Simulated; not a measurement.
# Ni2, r2SCAN: a self-consistent calculation at fixed positions

Program: an electronic-structure code (development build), plane waves with its own PAW datasets. The system is an isolated atom, molecule or cluster in a periodic box.

## Input

Lengths are in Å, energies in eV and positions fractional. Keys for the starting density, mixing and convergence are left out.

```yaml
crystal:
  lattice:
    - [11.037359, 0.0, 0.0]
    - [0.0, 12.357466, 0.0]
    - [0.0, 0.0, 10.800693]
  atoms:
    - { symbol: Ni, position: [0.635131, 0.624312, 0.751807] }
    - { symbol: Ni, position: [0.589584, 0.826896, 0.775057] }
kpoints:
  mp_grid: { grid: [1, 1, 1], shift: [0.0, 0.0, 0.0] }
magnetization:
  spin_polarized: false
scf:
  occupations: { method: fermi_dirac }
  lower_state_search: "off"
hamiltonian:
  pseudopotentials: { kind: paw }
  xc: r2scan
basis:
  ecutwfc: 500
```

## Result

- Free energy: -11681.6669 eV per cell, -5840.8334 eV per atom (its zero depends on the PAW datasets)
- Energy extrapolated to zero smearing: -11681.3955 eV per cell
- Valence electrons: 36
- k-points at the start of the run: 1
- Spin: not polarised

Electrons near each atom are the smooth valence density's integral over a sphere (radii in Å: Ni 1.38). The spheres may overlap, only waves up to 11 Å⁻¹ are summed, and the values aren't ionic charges.

| Atom | Electrons |
|---|---|
| Ni 1 | 16.91 |
| Ni 2 | 16.91 |

Long-wave Fourier components of the smooth valence density, as its integral over the cell times exp(-iG·r), in electrons:

| h k l | d, Å | Re | Im |
|---|---|---|---|
| 0 1 0 | 12.357 | -4.36 | 28.2 |
| 1 0 0 | 11.037 | -26.4 | 22.5 |
| 0 0 1 | 10.801 | 2.94 | 34.8 |
| 1 1 0 | 8.232 | -15.9 | -25.9 |
| 1 -1 0 | 8.232 | 18.7 | 16.1 |
| 0 1 1 | 8.132 | -26.2 | -1.81 |
| 0 1 -1 | 8.132 | 28.3 | 6.87 |
| 1 0 1 | 7.720 | -24.2 | -24.0 |
| 1 0 -1 | 7.720 | 19.4 | 27.1 |
| 1 1 1 | 6.547 | 22.8 | -16.9 |
| 1 1 -1 | 6.547 | -27.4 | 13.8 |
| 1 -1 1 | 6.547 | -15.1 | 20.8 |
| 1 -1 -1 | 6.547 | 15.9 | -15.6 |
| 0 2 0 | 6.179 | -9.75 | -3.08 |

This state isn't known to be the ground state.
